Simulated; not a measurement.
# P8Li4Ca4, r2SCAN: a self-consistent calculation at fixed positions

Program: an electronic-structure code (development build), plane waves with its own PAW datasets. The cell is a known structure type with other elements put in, then strained and with its atoms displaced. It was generated, and needn't be a real material.

## Input

Lengths are in Å, energies in eV and positions fractional. Keys for the starting density, mixing and convergence are left out.

```yaml
crystal:
  lattice:
    - [8.374203, -0.084868, 0.097508]
    - [-0.040413, 3.935054, 0.069985]
    - [0.130621, 0.196878, 10.673633]
  atoms:
    - { symbol: P, position: [0.250633, 0.243046, 0.411602] }
    - { symbol: P, position: [0.258073, 0.788868, 0.942683] }
    - { symbol: P, position: [0.726701, 0.230501, 0.07757] }
    - { symbol: P, position: [0.774979, 0.735258, 0.546522] }
    - { symbol: Li, position: [0.00019, 0.261981, 0.621018] }
    - { symbol: Li, position: [0.49481, 0.718656, 0.118804] }
    - { symbol: Li, position: [0.508323, 0.294294, 0.874854] }
    - { symbol: Li, position: [0.985561, 0.745964, 0.382266] }
    - { symbol: P, position: [0.654212, 0.245085, 0.671242] }
    - { symbol: P, position: [0.835632, 0.792465, 0.1731] }
    - { symbol: P, position: [0.154467, 0.267836, 0.828366] }
    - { symbol: P, position: [0.33859, 0.738368, 0.328995] }
    - { symbol: Ca, position: [0.138816, 0.225245, 0.146414] }
    - { symbol: Ca, position: [0.36464, 0.744407, 0.635438] }
    - { symbol: Ca, position: [0.628317, 0.249067, 0.382659] }
    - { symbol: Ca, position: [0.876338, 0.762873, 0.849367] }
kpoints:
  mp_grid: { grid: [2, 5, 2], shift: [0.0, 0.5, 0.5] }
magnetization:
  spin_polarized: false
scf:
  occupations: { method: fermi_dirac, width: 0.0498 }
  lower_state_search: "off"
hamiltonian:
  pseudopotentials: { kind: paw }
  xc: r2scan
basis:
  ecutwfc: 500
```

## Result

- Free energy: -14190.7894 eV per cell, -886.9243 eV per atom (its zero depends on the PAW datasets)
- Energy extrapolated to zero smearing: -14190.7536 eV per cell
- Valence electrons: 92
- k-points at the start of the run: 10
- Spin: not polarised

Electrons near each atom are the smooth valence density's integral over a sphere (radii in Å: P 1.39, Li 1.40, Ca 1.40). The spheres may overlap, only waves up to 11 Å⁻¹ are summed, and the values aren't ionic charges.

| Atom | Electrons |
|---|---|
| P 1 | 4.64 |
| P 2 | 4.38 |
| P 3 | 4.48 |
| P 4 | 4.39 |
| Li 5 | 2.55 |
| Li 6 | 2.57 |
| Li 7 | 2.56 |
| Li 8 | 2.63 |
| P 9 | 4.36 |
| P 10 | 4.51 |
| P 11 | 4.42 |
| P 12 | 4.66 |
| Ca 13 | 8.36 |
| Ca 14 | 8.32 |
| Ca 15 | 8.39 |
| Ca 16 | 8.32 |

Long-wave Fourier components of the smooth valence density, as its integral over the cell times exp(-iG·r), in electrons:

| h k l | d, Å | Re | Im |
|---|---|---|---|
| 0 0 1 | 10.666 | -2.03 | -0.65 |
| 1 0 0 | 8.371 | -0.24 | -0.55 |
| 1 0 1 | 6.665 | 9.39 | -0.84 |
| 1 0 -1 | 6.508 | 11.3 | -2.26 |
| 0 0 2 | 5.333 | -2.98 | 0.65 |
| 1 0 2 | 4.548 | -5.33 | 2.06 |
| 1 0 -2 | 4.449 | 0.45 | 1.30 |
| 2 0 0 | 4.186 | -10.3 | 0.47 |
| 0 1 0 | 3.932 | 1.47 | -0.12 |
| 2 0 1 | 3.929 | -11.6 | 0.96 |
| 2 0 -1 | 3.864 | 11.7 | -3.34 |
| 0 1 1 | 3.734 | -7.15 | -1.22 |
| 0 1 -1 | 3.647 | 10.6 | 1.77 |
| 1 -1 0 | 3.588 | 1.93 | -1.10 |

This state isn't known to be the ground state.
